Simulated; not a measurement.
# O2TlCr, a composed functional: a self-consistent calculation at fixed positions

Program: an electronic-structure code (development build), plane waves with its own PAW datasets. The cell is a known structure type with other elements put in, then strained and with its atoms displaced. It was generated, and needn't be a real material.

## Input

Lengths are in Å, energies in eV and positions fractional. Keys for the starting density, mixing and convergence are left out.

```yaml
crystal:
  lattice:
    - [1.542643, 2.761834, 0.005447]
    - [-1.52916, 2.75405, 0.040104]
    - [-0.07606, -1.784318, 6.391866]
  atoms:
    - { symbol: O, position: [0.183823, 0.042097, 0.357025] }
    - { symbol: O, position: [0.876791, 0.88723, 0.640011] }
    - { symbol: Tl, position: [0.055987, 0.933842, 0.016905] }
    - { symbol: Cr, position: [0.493742, 0.498046, 0.501655], spin: 3.0 }
kpoints:
  mp_grid: { grid: [4, 4, 2], shift: [0, 0, 0] }
magnetization:
  spin_polarized: true
scf:
  occupations: { method: fermi_dirac }
hamiltonian:
  pseudopotentials: { kind: paw }
  xc:
    exchange: pbe
    correlation: pbe
    exx: { coeff: 0.488, omega: 0.335 }
basis:
  ecutwfc: 420
```

## Result

The hybrid ran on the mesh above. Its free energy and density were then corrected to a 7×7×3 mesh, by adding the change that a PBE run showed between the two meshes.

- Free energy: -15961.9846 eV per cell, -3990.4961 eV per atom (its zero depends on the PAW datasets)
- Valence electrons: 39
- k-points at the start of the run: 20
- Spin: collinear
- Total spin moment of the cell: about 3.1 μB

Electrons near each atom are the smooth valence density's integral over a sphere (radii in Å: O 0.95, Tl 1.40, Cr 1.40). The spheres may overlap, only waves up to 11 Å⁻¹ are summed, and the values aren't ionic charges. The spin moments are the program's own, from other spheres that don't overlap.

| Atom | Electrons | Spin moment, μB |
|---|---|---|
| O 1 | 5.85 | 0.00 |
| O 2 | 5.79 | -0.01 |
| Tl 3 | 11.28 | 0.00 |
| Cr 4 | 13.94 | 2.37 |

Long-wave Fourier components of the smooth valence density, as its integral over the cell times exp(-iG·r), in electrons:

| h k l | d, Å | Re | Im |
|---|---|---|---|
| 0 0 1 | 6.405 | -8.73 | -1.07 |
| 0 0 2 | 3.203 | 14.9 | -1.79 |
| 1 1 -1 | 2.723 | 3.37 | 0.64 |
| 1 1 0 | 2.663 | 15.5 | 0.87 |
| 0 1 0 | 2.662 | 4.20 | 3.97 |
| 1 0 0 | 2.659 | 1.80 | -3.30 |
| 1 0 -1 | 2.598 | 16.2 | -1.46 |
| 0 1 -1 | 2.561 | 11.6 | 2.71 |
| 1 1 -2 | 2.374 | 5.22 | 1.88 |
| 0 1 1 | 2.367 | 5.94 | -0.02 |
| 1 0 1 | 2.335 | 4.92 | -0.65 |
| 1 1 1 | 2.259 | -8.74 | -0.75 |
| 1 0 -2 | 2.215 | -9.02 | 0.25 |
| 0 1 -2 | 2.169 | -7.78 | 1.51 |

This state isn't known to be the ground state.
